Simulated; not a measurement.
# Li2Be2B2O6, r2SCAN: a self-consistent calculation at fixed positions

Program: an electronic-structure code (development build), plane waves with its own PAW datasets. The cell is strained, with displaced atoms. It was generated, and needn't be a real material.

## Input

Lengths are in Å, energies in eV and positions fractional. Keys for the starting density, mixing and convergence are left out.

```yaml
crystal:
  lattice:
    - [4.529759, 0.008973, -0.014824]
    - [2.231107, 3.962748, 0.009266]
    - [1.768076, 1.465797, 5.324254]
  atoms:
    - { symbol: Li, position: [0.741098, 0.122149, 0.164817] }
    - { symbol: Li, position: [0.255934, 0.875171, 0.834817] }
    - { symbol: Be, position: [0.361468, 0.708927, 0.34838] }
    - { symbol: Be, position: [0.641907, 0.290946, 0.650885] }
    - { symbol: B, position: [0.061159, 0.403419, 0.266142] }
    - { symbol: B, position: [0.936421, 0.589888, 0.730186] }
    - { symbol: O, position: [0.13316, 0.687539, 0.204446] }
    - { symbol: O, position: [0.872968, 0.303604, 0.788272] }
    - { symbol: O, position: [0.328128, 0.097762, 0.259681] }
    - { symbol: O, position: [0.675285, 0.904338, 0.728812] }
    - { symbol: O, position: [0.250694, 0.588775, 0.651835] }
    - { symbol: O, position: [0.746265, 0.414729, 0.338852] }
kpoints:
  mp_grid: { grid: [5, 5, 4], shift: [0.5, 0.5, 0.5] }
magnetization:
  spin_polarized: false
scf:
  occupations: { method: fermi_dirac, width: 0.0441 }
  lower_state_search: "off"
hamiltonian:
  pseudopotentials: { kind: paw }
  xc: r2scan
basis:
  ecutwfc: 500
```

## Result

- Free energy: -4337.7136 eV per cell, -361.4761 eV per atom (its zero depends on the PAW datasets)
- Energy extrapolated to zero smearing: -4337.7136 eV per cell
- Valence electrons: 52
- k-points at the start of the run: 50
- Spin: not polarised

Electrons near each atom are the smooth valence density's integral over a sphere (radii in Å: Li 1.40, Be 1.31, B 1.15, O 0.95). The spheres may overlap, only waves up to 11 Å⁻¹ are summed, and the values aren't ionic charges.

| Atom | Electrons |
|---|---|
| Li 1 | 3.98 |
| Li 2 | 3.98 |
| Be 3 | 5.12 |
| Be 4 | 5.09 |
| B 5 | 5.74 |
| B 6 | 5.66 |
| O 7 | 6.02 |
| O 8 | 6.04 |
| O 9 | 6.05 |
| O 10 | 6.04 |
| O 11 | 6.09 |
| O 12 | 6.10 |

Long-wave Fourier components of the smooth valence density, as its integral over the cell times exp(-iG·r), in electrons:

| h k l | d, Å | Re | Im |
|---|---|---|---|
| 0 0 1 | 5.324 | -3.80 | -0.18 |
| 1 0 0 | 3.900 | 3.77 | -0.07 |
| 0 1 0 | 3.813 | -3.81 | -0.08 |
| 1 1 1 | 3.743 | -1.42 | 0.04 |
| 1 1 0 | 3.608 | 2.06 | 0.15 |
| 0 1 1 | 3.590 | 1.06 | 0.19 |
| 1 0 1 | 3.394 | -3.54 | 0.10 |
| 1 0 -1 | 2.945 | 7.19 | -0.62 |
| 0 1 -1 | 2.768 | 7.76 | -0.50 |
| 1 1 2 | 2.706 | 17.0 | 0.90 |
| 0 0 2 | 2.662 | -22.7 | -1.18 |
| 1 1 -1 | 2.558 | 0.97 | -0.27 |
| 0 1 2 | 2.524 | 4.96 | 0.44 |
| 1 0 2 | 2.367 | -7.34 | -0.39 |

This state isn't known to be the ground state.
